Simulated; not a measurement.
# Au4Cs4F4, a composed functional: a self-consistent calculation at fixed positions

Program: an electronic-structure code (development build), plane waves with its own PAW datasets. The cell is a known structure type with other elements put in, then strained and with its atoms displaced. It was generated, and needn't be a real material.

## Input

Lengths are in Å, energies in eV and positions fractional. Keys for the starting density, mixing and convergence are left out.

```yaml
crystal:
  lattice:
    - [0.00134, -0.00059, 6.27704]
    - [5.169036, -5.169563, 3.140108]
    - [5.161946, 5.163812, -3.137903]
  atoms:
    - { symbol: Au, position: [0.141665, 0.005856, 0.28119] }
    - { symbol: Au, position: [0.129385, 0.733437, 0.026746] }
    - { symbol: Au, position: [0.842024, 0.976635, 0.72192] }
    - { symbol: Au, position: [0.830445, 0.254851, 0.976248] }
    - { symbol: Cs, position: [0.467137, 0.681266, 0.684869] }
    - { symbol: Cs, position: [0.210081, 0.302868, 0.698977] }
    - { symbol: Cs, position: [0.50647, 0.296435, 0.329329] }
    - { symbol: Cs, position: [0.82701, 0.698872, 0.301636] }
    - { symbol: F, position: [0.999936, 0.297698, 0.307737] }
    - { symbol: F, position: [0.273834, 0.697267, 0.263521] }
    - { symbol: F, position: [0.008783, 0.715603, 0.684118] }
    - { symbol: F, position: [0.729062, 0.279586, 0.715884] }
kpoints:
  mp_grid: { grid: [4, 3, 3], shift: [0.5, 0.0, 0.5] }
magnetization:
  spin_polarized: false
scf:
  occupations: { method: fermi_dirac }
  lower_state_search: "off"
hamiltonian:
  pseudopotentials: { kind: paw }
  xc: { exchange: r2scan, correlation: pbe }
basis:
  ecutwfc: 500
```

## Result

- Free energy: -78624.3115 eV per cell, -6552.0260 eV per atom (its zero depends on the PAW datasets)
- Energy extrapolated to zero smearing: -78624.2325 eV per cell
- Valence electrons: 140
- k-points at the start of the run: 18
- Spin: not polarised

Electrons near each atom are the smooth valence density's integral over a sphere (radii in Å: Au 1.40, Cs 1.40, F 0.96). The spheres may overlap, only waves up to 11 Å⁻¹ are summed, and the values aren't ionic charges.

| Atom | Electrons |
|---|---|
| Au 1 | 17.87 |
| Au 2 | 18.34 |
| Au 3 | 17.97 |
| Au 4 | 17.96 |
| Cs 5 | 6.70 |
| Cs 6 | 6.70 |
| Cs 7 | 6.70 |
| Cs 8 | 6.71 |
| F 9 | 6.74 |
| F 10 | 6.95 |
| F 11 | 6.79 |
| F 12 | 6.82 |

Long-wave Fourier components of the smooth valence density, as its integral over the cell times exp(-iG·r), in electrons:

| h k l | d, Å | Re | Im |
|---|---|---|---|
| 0 1 0 | 7.310 | 15.8 | 1.30 |
| 0 0 1 | 7.302 | 9.95 | -0.27 |
| 1 1 0 | 5.365 | 44.5 | 9.12 |
| 1 1 -1 | 5.365 | 46.1 | 2.53 |
| 1 0 0 | 5.364 | 41.7 | 1.59 |
| 1 0 -1 | 5.363 | 44.6 | 5.87 |
| 0 1 -1 | 5.166 | -6.96 | -0.09 |
| 0 1 1 | 5.165 | 0.02 | 1.26 |
| 1 2 -1 | 3.723 | -0.89 | -1.32 |
| 1 2 0 | 3.723 | -14.1 | -0.47 |
| 1 -1 0 | 3.722 | -10.9 | -1.99 |
| 1 -1 -1 | 3.721 | -6.15 | -1.27 |
| 1 1 1 | 3.720 | -4.66 | 1.77 |
| 1 0 1 | 3.720 | -16.9 | -0.77 |

This state isn't known to be the ground state.
